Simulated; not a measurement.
# Pb2I2F2, PBE: a self-consistent calculation at fixed positions

Program: an electronic-structure code (development build), plane waves with its own PAW datasets. The cell is disordered. It was generated, and needn't be a real material.

## Input

Lengths are in Å, energies in eV and positions fractional. Keys for the starting density, mixing and convergence are left out.

```yaml
crystal:
  lattice:
    - [5.453661, -0.204355, -0.397191]
    - [-0.408758, 5.448049, 0.743485]
    - [0.318799, -0.97038, 5.253023]
  atoms:
    - { symbol: Pb, position: [0.286673, 0.828223, 0.974941] }
    - { symbol: Pb, position: [0.274802, 0.327317, 0.582832] }
    - { symbol: I, position: [0.897484, 0.304601, 0.088571] }
    - { symbol: I, position: [0.729477, 0.984342, 0.572218] }
    - { symbol: F, position: [0.406508, 0.319844, 0.08224] }
    - { symbol: F, position: [0.046442, 0.692594, 0.398332] }
kpoints:
  mp_grid: { grid: [4, 4, 4], shift: [0.5, 0.0, 0.5] }
magnetization:
  spin_polarized: false
scf:
  occupations: { method: fermi_dirac }
  lower_state_search: "off"
hamiltonian:
  pseudopotentials: { kind: paw }
  xc: pbe
basis:
  ecutwfc: 420
```

## Result

- Free energy: -40454.4472 eV per cell, -6742.4079 eV per atom (its zero depends on the PAW datasets)
- Energy extrapolated to zero smearing: -40454.4148 eV per cell
- Valence electrons: 76
- k-points at the start of the run: 32
- Spin: not polarised

Electrons near each atom are the smooth valence density's integral over a sphere (radii in Å: Pb 1.40, I 1.40, F 0.96). The spheres may overlap, only waves up to 11 Å⁻¹ are summed, and the values aren't ionic charges.

| Atom | Electrons |
|---|---|
| Pb 1 | 11.73 |
| Pb 2 | 11.77 |
| I 3 | 15.04 |
| I 4 | 15.04 |
| F 5 | 6.63 |
| F 6 | 6.62 |

Long-wave Fourier components of the smooth valence density, as its integral over the cell times exp(-iG·r), in electrons:

| h k l | d, Å | Re | Im |
|---|---|---|---|
| 0 1 0 | 5.466 | 4.29 | -11.9 |
| 1 0 0 | 5.432 | 6.16 | -4.56 |
| 0 0 1 | 5.344 | 1.05 | -1.25 |
| 1 -1 0 | 4.109 | -9.57 | 12.0 |
| 0 1 -1 | 3.925 | -3.80 | -13.9 |
| 1 0 -1 | 3.831 | -2.00 | 0.76 |
| 1 0 1 | 3.788 | 1.41 | -14.8 |
| 0 1 1 | 3.725 | -9.79 | 3.15 |
| 1 1 0 | 3.639 | -1.01 | 11.6 |
| 1 -1 1 | 3.307 | -21.5 | -1.08 |
| 1 -1 -1 | 3.211 | -7.52 | -14.4 |
| 1 1 -1 | 3.069 | 20.2 | -21.7 |
| 1 1 1 | 2.950 | 9.82 | -29.0 |
| 0 2 0 | 2.733 | -12.9 | 19.3 |

This state isn't known to be the ground state.
